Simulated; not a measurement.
# YPb, BLYP: a self-consistent calculation at fixed positions

Program: an electronic-structure code (development build), plane waves with its own PAW datasets. The cell is a known structure type with other elements put in, then strained and with its atoms displaced. It was generated, and needn't be a real material.

## Input

Lengths are in Å, energies in eV and positions fractional. Keys for the starting density, mixing and convergence are left out.

```yaml
crystal:
  lattice:
    - [3.829582, 0.076824, 0.088751]
    - [0.076824, 3.821893, -0.023765]
    - [0.088751, -0.023765, 3.830563]
  atoms:
    - { symbol: "Y", position: [0.49051, 0.448676, 0.512008] }
    - { symbol: Pb, position: [0.969861, 0.027935, 0.995681] }
kpoints:
  mp_grid: { grid: [5, 5, 5], shift: [0.0, 0.5, 0.0] }
magnetization:
  spin_polarized: false
scf:
  occupations: { method: fermi_dirac }
  lower_state_search: "off"
hamiltonian:
  pseudopotentials: { kind: paw }
  xc: blyp
basis:
  ecutwfc: 420
```

## Result

- Free energy: -15796.4169 eV per cell, -7898.2084 eV per atom (its zero depends on the PAW datasets)
- Energy extrapolated to zero smearing: -15796.3842 eV per cell
- Valence electrons: 25
- k-points at the start of the run: 63
- Spin: not polarised

Electrons near each atom are the smooth valence density's integral over a sphere (radii in Å: Y 1.40, Pb 1.40). The spheres may overlap, only waves up to 11 Å⁻¹ are summed, and the values aren't ionic charges.

| Atom | Electrons |
|---|---|
| Y 1 | 8.89 |
| Pb 2 | 12.24 |

Long-wave Fourier components of the smooth valence density, as its integral over the cell times exp(-iG·r), in electrons:

| h k l | d, Å | Re | Im |
|---|---|---|---|
| 0 0 1 | 3.827 | 2.73 | 0.76 |
| 1 0 0 | 3.824 | 2.56 | 1.38 |
| 0 1 0 | 3.819 | 2.93 | -3.78 |
| 1 0 1 | 2.771 | 11.5 | 1.40 |
| 1 1 0 | 2.759 | 11.2 | 1.87 |
| 0 1 -1 | 2.722 | 10.9 | 0.46 |
| 0 1 1 | 2.685 | 10.9 | 0.14 |
| 1 -1 0 | 2.649 | 10.4 | 1.14 |
| 1 0 -1 | 2.644 | 10.8 | 1.65 |
| 1 1 1 | 2.264 | 1.74 | -0.86 |
| 1 -1 1 | 2.222 | 1.30 | 3.05 |
| 1 1 -1 | 2.213 | 1.82 | -1.59 |
| 1 -1 -1 | 2.137 | 1.14 | 2.14 |
| 0 0 2 | 1.914 | 6.43 | -0.19 |

This state isn't known to be the ground state.
